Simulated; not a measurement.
# Sb2Na2Ti2O, PBE +U: a self-consistent calculation at fixed positions

Program: an electronic-structure code (development build), plane waves with its own PAW datasets. The cell matches entry 1521710 of the Crystallography Open Database, at 1.006 times its volume per atom.

## Input

Lengths are in Å, energies in eV and positions fractional. Keys for the starting density, mixing and convergence are left out.

```yaml
crystal:
  lattice:
    - [-2.0808047, 2.0808047, 8.29692466]
    - [2.0808047, -2.0808047, 8.29692466]
    - [2.0808047, 2.0808047, -8.29692466]
  atoms:
    - { symbol: Sb, position: [0.12149, 0.12149, 0.0] }
    - { symbol: Sb, position: [0.87851, 0.87851, 0.0] }
    - { symbol: Na, position: [0.3188, 0.3188, 0.0] }
    - { symbol: Na, position: [0.6812, 0.6812, 0.0] }
    - { symbol: Ti, position: [0.5, 0.0, 0.5] }
    - { symbol: Ti, position: [0.0, 0.5, 0.5] }
    - { symbol: O, position: [0.5, 0.5, 0.0] }
kpoints:
  mp_grid: { grid: [5, 5, 6], shift: [0.0, 0.0, 0.5] }
magnetization:
  spin_polarized: true
scf:
  occupations: { method: fermi_dirac }
hamiltonian:
  pseudopotentials: { kind: paw }
  xc: pbe
  hubbard:
    projectors: all-electron-ortho-atomic
    sites: [{ species: Ti, l: d, u_eff: 2.53 }]
basis:
  ecutwfc: 420
```

## Result

- Free energy: -21509.3800 eV per cell, -3072.7686 eV per atom (its zero depends on the PAW datasets)
- Energy extrapolated to zero smearing: -21509.3606 eV per cell
- Valence electrons: 78
- k-points at the start of the run: 45
- Spin: collinear
- Total spin moment of the cell: about 2.0 μB

Electrons near each atom are the smooth valence density's integral over a sphere (radii in Å: Sb 1.40, Na 1.40, Ti 1.40, O 0.95). The spheres may overlap, only waves up to 11 Å⁻¹ are summed, and the values aren't ionic charges. The spin moments are the program's own, from other spheres that don't overlap.

| Atom | Electrons | Spin moment, μB |
|---|---|---|
| Sb 1 | 13.30 | -0.09 |
| Sb 2 | 13.30 | -0.09 |
| Na 3 | 8.30 | -0.01 |
| Na 4 | 8.30 | -0.01 |
| Ti 5 | 11.00 | 0.76 |
| Ti 6 | 11.00 | 0.76 |
| O 7 | 5.74 | -0.05 |

Long-wave Fourier components of the smooth valence density, as its integral over the cell times exp(-iG·r), in electrons:

| h k l | d, Å | Re | Im |
|---|---|---|---|
| 1 1 -1 | 8.297 | 18.1 | 0.00 |
| 2 2 -2 | 4.149 | -1.67 | 0.00 |
| 0 1 0 | 4.037 | 4.71 | 0.00 |
| 0 1 -1 | 4.037 | 4.71 | 0.00 |
| 1 0 0 | 4.037 | 4.71 | 0.00 |
| 1 0 -1 | 4.037 | 4.71 | 0.00 |
| 1 2 -2 | 3.325 | -4.10 | 0.00 |
| 1 2 -1 | 3.325 | -4.10 | 0.00 |
| 2 1 -2 | 3.325 | -4.10 | 0.00 |
| 2 1 -1 | 3.325 | -4.10 | 0.00 |
| 0 0 1 | 2.943 | 20.8 | 0.00 |
| 1 -1 0 | 2.943 | 20.8 | 0.00 |
| 0 2 -1 | 2.773 | -17.0 | 0.00 |
| 1 1 0 | 2.773 | -17.0 | 0.00 |

This state isn't known to be the ground state.
